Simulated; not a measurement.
# PrB6, a composed functional: a self-consistent calculation at fixed positions

Program: an electronic-structure code (development build), plane waves with its own PAW datasets. The cell matches entry 5910067 of the Crystallography Open Database, at 0.993 times its volume per atom.

## Input

Lengths are in Å, energies in eV and positions fractional. Keys for the starting density, mixing and convergence are left out.

```yaml
crystal:
  lattice:
    - [4.110731, 0.0, 0.0]
    - [0.0, 4.110731, 0.0]
    - [0.0, 0.0, 4.110731]
  atoms:
    - { symbol: Pr, position: [0.0, 0.0, 0.0] }
    - { symbol: B, position: [0.5, 0.5, 0.207] }
    - { symbol: B, position: [0.5, 0.5, 0.793] }
    - { symbol: B, position: [0.207, 0.5, 0.5] }
    - { symbol: B, position: [0.793, 0.5, 0.5] }
    - { symbol: B, position: [0.5, 0.207, 0.5] }
    - { symbol: B, position: [0.5, 0.793, 0.5] }
kpoints:
  mp_grid: { grid: [5, 5, 5], shift: [0.0, 0.0, 0.0] }
magnetization:
  spin_polarized: false
scf:
  occupations: { method: fermi_dirac }
  lower_state_search: standard
hamiltonian:
  pseudopotentials: { kind: paw }
  xc: { exchange: r2scan, correlation: pbesol }
basis:
  ecutwfc: 500
```

## Result

- Free energy: -7905.1779 eV per cell, -1129.3111 eV per atom (its zero depends on the PAW datasets)
- Energy extrapolated to zero smearing: -7905.0240 eV per cell
- Valence electrons: 31
- k-points at the start of the run: 63 (the crystal's symmetry wasn't imposed)
- Spin: not polarised

Electrons near each atom are the smooth valence density's integral over a sphere (radii in Å: Pr 1.40, B 1.15). The spheres may overlap, only waves up to 11 Å⁻¹ are summed, and the values aren't ionic charges.

| Atom | Electrons |
|---|---|
| Pr 1 | 10.37 |
| B 2 | 3.76 |
| B 3 | 3.76 |
| B 4 | 3.76 |
| B 5 | 3.76 |
| B 6 | 3.76 |
| B 7 | 3.76 |

Long-wave Fourier components of the smooth valence density, as its integral over the cell times exp(-iG·r), in electrons:

| h k l | d, Å | Re | Im |
|---|---|---|---|
| 0 0 1 | 4.111 | 0.86 | 0.00 |
| 0 1 0 | 4.111 | 0.86 | 0.00 |
| 1 0 0 | 4.111 | 0.86 | 0.00 |
| 0 1 1 | 2.907 | 6.60 | 0.00 |
| 0 1 -1 | 2.907 | 6.60 | 0.00 |
| 1 0 1 | 2.907 | 6.60 | 0.00 |
| 1 0 -1 | 2.907 | 6.60 | 0.00 |
| 1 1 0 | 2.907 | 6.60 | 0.00 |
| 1 -1 0 | 2.907 | 6.60 | 0.00 |
| 1 1 1 | 2.373 | 5.32 | 0.00 |
| 1 1 -1 | 2.373 | 5.32 | 0.00 |
| 1 -1 1 | 2.373 | 5.32 | 0.00 |
| 1 -1 -1 | 2.373 | 5.32 | 0.00 |
| 0 0 2 | 2.055 | 4.02 | 0.00 |

This state isn't known to be the ground state.
